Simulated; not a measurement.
# Sr2H2Br2, a composed functional: a self-consistent calculation at fixed positions

Program: an electronic-structure code (development build), plane waves with its own PAW datasets. The cell is a known structure type with other elements put in, at an estimated volume. It was generated, and needn't be a real material.

## Input

Lengths are in Å, energies in eV and positions fractional. Keys for the starting density, mixing and convergence are left out.

```yaml
crystal:
  lattice:
    - [4.464982, 0.0, 0.0]
    - [0.0, 4.464982, 0.0]
    - [0.0, 0.0, 7.266846]
  atoms:
    - { symbol: Sr, position: [0.0, 0.5, 0.175] }
    - { symbol: Sr, position: [0.5, 0.0, 0.825] }
    - { symbol: H, position: [0.0, 0.0, 0.0] }
    - { symbol: H, position: [0.5, 0.5, 0.0] }
    - { symbol: Br, position: [0.0, 0.5, 0.67] }
    - { symbol: Br, position: [0.5, 0.0, 0.33] }
kpoints:
  mp_grid: { grid: [4, 4, 3], shift: [0.0, 0.0, 0.0] }
magnetization:
  spin_polarized: false
scf:
  occupations: { method: fermi_dirac }
  lower_state_search: "off"
hamiltonian:
  pseudopotentials: { kind: paw }
  xc: { exchange: { b88: 0.87, pbe: 0.13 }, correlation: pbe }
basis:
  ecutwfc: 420
```

## Result

- Free energy: -12738.2617 eV per cell, -2123.0436 eV per atom (its zero depends on the PAW datasets)
- Energy extrapolated to zero smearing: -12738.2617 eV per cell
- Valence electrons: 36
- k-points at the start of the run: 12
- Spin: not polarised

Electrons near each atom are the smooth valence density's integral over a sphere (radii in Å: Sr 1.40, H 0.66, Br 1.40). The spheres may overlap, only waves up to 11 Å⁻¹ are summed, and the values aren't ionic charges.

| Atom | Electrons |
|---|---|
| Sr 1 | 7.95 |
| Sr 2 | 7.95 |
| H 3 | 0.64 |
| H 4 | 0.64 |
| Br 5 | 6.09 |
| Br 6 | 6.09 |

Long-wave Fourier components of the smooth valence density, as its integral over the cell times exp(-iG·r), in electrons:

| h k l | d, Å | Re | Im |
|---|---|---|---|
| 0 0 1 | 7.267 | 3.80 | 0.00 |
| 0 1 1 | 3.804 | 0.00 | 3.15 |
| 0 1 -1 | 3.804 | 0.00 | -3.15 |
| 1 0 1 | 3.804 | 0.00 | -3.15 |
| 1 0 -1 | 3.804 | 0.00 | 3.15 |
| 0 0 2 | 3.633 | -8.86 | 0.00 |
| 1 1 0 | 3.157 | -14.4 | 0.00 |
| 1 -1 0 | 3.157 | -14.4 | 0.00 |
| 1 1 1 | 2.896 | 0.16 | 0.00 |
| 1 1 -1 | 2.896 | 0.16 | 0.00 |
| 1 -1 1 | 2.896 | 0.16 | 0.00 |
| 1 -1 -1 | 2.896 | 0.16 | 0.00 |
| 0 1 2 | 2.818 | 0.00 | 11.3 |
| 0 1 -2 | 2.818 | 0.00 | -11.3 |

This state isn't known to be the ground state.
